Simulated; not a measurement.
# PGe, PBE: a self-consistent calculation at fixed positions

Program: an electronic-structure code (development build), plane waves with its own PAW datasets. The cell is a known structure type with other elements put in, at an estimated volume. It was generated, and needn't be a real material.

## Input

Lengths are in Å, energies in eV and positions fractional. Keys for the starting density, mixing and convergence are left out.

```yaml
crystal:
  lattice:
    - [0.0, 3.586044, 0.0]
    - [3.586044, 0.0, 0.0]
    - [1.793022, 1.793022, -2.814779]
  atoms:
    - { symbol: P, position: [0.414, 0.414, 0.172] }
    - { symbol: Ge, position: [0.0, 0.0, 0.0] }
kpoints:
  mp_grid: { grid: [6, 6, 6], shift: [0.0, 0.0, 0.5] }
magnetization:
  spin_polarized: false
scf:
  occupations: { method: fermi_dirac, width: 0.0779 }
  lower_state_search: "off"
hamiltonian:
  pseudopotentials: { kind: paw }
  xc: pbe
basis:
  ecutwfc: 420
```

## Result

- Free energy: -5050.5604 eV per cell, -2525.2802 eV per atom (its zero depends on the PAW datasets)
- Energy extrapolated to zero smearing: -5050.5552 eV per cell
- Valence electrons: 19
- k-points at the start of the run: 28
- Spin: not polarised

Electrons near each atom are the smooth valence density's integral over a sphere (radii in Å: P 1.39, Ge 1.40). The spheres may overlap, only waves up to 11 Å⁻¹ are summed, and the values aren't ionic charges.

| Atom | Electrons |
|---|---|
| P 1 | 4.62 |
| Ge 2 | 12.98 |

Long-wave Fourier components of the smooth valence density, as its integral over the cell times exp(-iG·r), in electrons:

| h k l | d, Å | Re | Im |
|---|---|---|---|
| 0 1 0 | 3.025 | 8.13 | -0.93 |
| 0 1 1 | 3.025 | 8.13 | 0.93 |
| 1 0 0 | 3.025 | 8.13 | -0.93 |
| 1 0 1 | 3.025 | 8.13 | 0.93 |
| 0 0 1 | 2.815 | 10.0 | -1.38 |
| 1 1 1 | 2.536 | 9.80 | 0.00 |
| 1 -1 0 | 2.536 | 9.80 | 0.00 |
| 1 1 0 | 1.884 | 6.98 | 0.12 |
| 1 1 2 | 1.884 | 6.98 | -0.12 |
| 1 -1 1 | 1.884 | 6.98 | -0.12 |
| 1 -1 -1 | 1.884 | 6.98 | 0.12 |
| 0 2 1 | 1.793 | 6.67 | 0.00 |
| 2 0 1 | 1.793 | 6.67 | 0.00 |
| 0 1 2 | 1.663 | 6.16 | -0.13 |

This state isn't known to be the ground state.
